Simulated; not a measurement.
# Ge2Tb2Ti2, a composed functional: a self-consistent calculation at fixed positions

Program: an electronic-structure code (development build), plane waves with its own PAW datasets. The cell is disordered. It was generated, and needn't be a real material.

## Input

Lengths are in Å, energies in eV and positions fractional. Keys for the starting density, mixing and convergence are left out.

```yaml
crystal:
  lattice:
    - [6.098497, 1.190213, -1.265493]
    - [-0.303436, 4.621781, -1.075385]
    - [-0.361322, -0.352694, 4.587739]
  atoms:
    - { symbol: Ge, position: [0.521345, 0.443929, 0.557259] }
    - { symbol: Ge, position: [0.723061, 0.599507, 0.303661] }
    - { symbol: Tb, position: [0.639166, 0.995356, 0.833059] }
    - { symbol: Tb, position: [0.064467, 0.515597, 0.040216] }
    - { symbol: Ti, position: [0.336756, 0.995959, 0.210684] }
    - { symbol: Ti, position: [0.925829, 0.070318, 0.460944] }
kpoints:
  mp_grid: { grid: [3, 4, 4], shift: [0.0, 0.0, 0.0] }
magnetization:
  spin_polarized: false
scf:
  occupations: { method: fermi_dirac }
hamiltonian:
  pseudopotentials: { kind: paw }
  xc: { exchange: r2scan, correlation: pbe }
basis:
  ecutwfc: 500
```

## Result

- Free energy: -33511.5523 eV per cell, -5585.2587 eV per atom (its zero depends on the PAW datasets)
- Energy extrapolated to zero smearing: -33511.4063 eV per cell
- Valence electrons: 90
- k-points at the start of the run: 26
- Spin: not polarised

Electrons near each atom are the smooth valence density's integral over a sphere (radii in Å: Ge 1.40, Tb 1.40, Ti 1.40). The spheres may overlap, only waves up to 11 Å⁻¹ are summed, and the values aren't ionic charges.

| Atom | Electrons |
|---|---|
| Ge 1 | 13.34 |
| Ge 2 | 13.41 |
| Tb 3 | 17.12 |
| Tb 4 | 16.96 |
| Ti 5 | 10.83 |
| Ti 6 | 10.84 |

Long-wave Fourier components of the smooth valence density, as its integral over the cell times exp(-iG·r), in electrons:

| h k l | d, Å | Re | Im |
|---|---|---|---|
| 1 0 0 | 6.048 | -6.12 | 16.0 |
| 0 1 0 | 4.527 | -2.34 | 0.88 |
| 0 0 1 | 4.267 | -0.07 | -8.99 |
| 1 0 -1 | 3.997 | 17.4 | 0.06 |
| 1 1 0 | 3.790 | -10.7 | 2.04 |
| 0 1 -1 | 3.610 | -5.60 | -3.22 |
| 1 1 -1 | 3.583 | -8.97 | 4.50 |
| 1 -1 0 | 3.478 | -2.60 | 1.17 |
| 1 0 1 | 3.132 | 3.65 | -18.5 |
| 2 0 0 | 3.024 | 7.17 | -13.4 |
| 2 0 -1 | 2.829 | -16.5 | -23.7 |
| 1 -1 1 | 2.771 | -43.5 | 2.98 |
| 0 1 1 | 2.766 | 6.95 | 13.1 |
| 2 1 -1 | 2.735 | -23.5 | 12.5 |

This state isn't known to be the ground state.
